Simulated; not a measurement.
# Pd2Eu2Tl4, a composed functional +U: a self-consistent calculation at fixed positions

Program: an electronic-structure code (development build), plane waves with its own PAW datasets. The cell is strained, with displaced atoms. It was generated, and needn't be a real material.

## Input

Lengths are in Å, energies in eV and positions fractional. Keys for the starting density, mixing and convergence are left out.

```yaml
crystal:
  lattice:
    - [4.322843, 0.023412, -0.004189]
    - [2.13318, -5.295861, -0.115057]
    - [0.007613, -0.170202, -8.526139]
  atoms:
    - { symbol: Pd, position: [0.291211, 0.437464, 0.744395] }
    - { symbol: Pd, position: [0.779096, 0.534478, 0.258812] }
    - { symbol: Eu, position: [0.558758, 0.856052, 0.750232] }
    - { symbol: Eu, position: [0.429795, 0.154029, 0.261436] }
    - { symbol: Tl, position: [0.174023, 0.705616, 0.441762] }
    - { symbol: Tl, position: [0.874995, 0.309067, 0.924941] }
    - { symbol: Tl, position: [0.847514, 0.279639, 0.541739] }
    - { symbol: Tl, position: [0.110201, 0.733447, 0.051351] }
kpoints:
  mp_grid: { grid: [5, 4, 2], shift: [0.5, 0.0, 0.5] }
magnetization:
  spin_polarized: false
scf:
  occupations: { method: fermi_dirac }
hamiltonian:
  pseudopotentials: { kind: paw }
  xc: { exchange: r2scan, correlation: pbesol }
  hubbard:
    projectors: all-electron-ortho-atomic
    sites: [{ species: Pd, l: d, u_eff: 2.87 }]
basis:
  ecutwfc: 500
```

## Result

- Free energy: -77449.8713 eV per cell, -9681.2339 eV per atom (its zero depends on the PAW datasets)
- Energy extrapolated to zero smearing: -77449.7107 eV per cell
- Valence electrons: 122
- k-points at the start of the run: 20
- Spin: not polarised

Electrons near each atom are the smooth valence density's integral over a sphere (radii in Å: Pd 1.40, Eu 1.40, Tl 1.40). The spheres may overlap, only waves up to 11 Å⁻¹ are summed, and the values aren't ionic charges.

| Atom | Electrons |
|---|---|
| Pd 1 | 17.47 |
| Pd 2 | 17.48 |
| Eu 3 | 14.69 |
| Eu 4 | 14.70 |
| Tl 5 | 11.40 |
| Tl 6 | 11.40 |
| Tl 7 | 11.43 |
| Tl 8 | 11.36 |

Eigenvalues of the Hubbard occupation matrices (for one spin):

- Pd 1 4d: 0.92 0.94 0.95 0.95 0.97
- Pd 2 4d: 0.93 0.94 0.95 0.95 0.97

Long-wave Fourier components of the smooth valence density, as its integral over the cell times exp(-iG·r), in electrons:

| h k l | d, Å | Re | Im |
|---|---|---|---|
| 0 0 1 | 8.521 | -3.35 | 0.52 |
| 0 1 0 | 5.304 | -23.3 | -2.72 |
| 0 1 1 | 4.589 | 2.25 | 3.07 |
| 0 1 -1 | 4.422 | -0.44 | 1.71 |
| 0 0 2 | 4.260 | -25.4 | 5.90 |
| 1 0 0 | 4.018 | -0.32 | -0.59 |
| 1 1 0 | 3.988 | -6.44 | -0.14 |
| 1 0 -1 | 3.654 | -4.81 | 6.36 |
| 1 1 1 | 3.636 | -7.97 | 2.84 |
| 1 0 1 | 3.615 | 12.4 | -5.09 |
| 1 1 -1 | 3.588 | 2.32 | -2.81 |
| 0 1 2 | 3.390 | 8.98 | 1.16 |
| 0 1 -2 | 3.257 | 4.43 | 5.38 |
| 1 0 -2 | 2.943 | 32.0 | 0.03 |

This state isn't known to be the ground state.
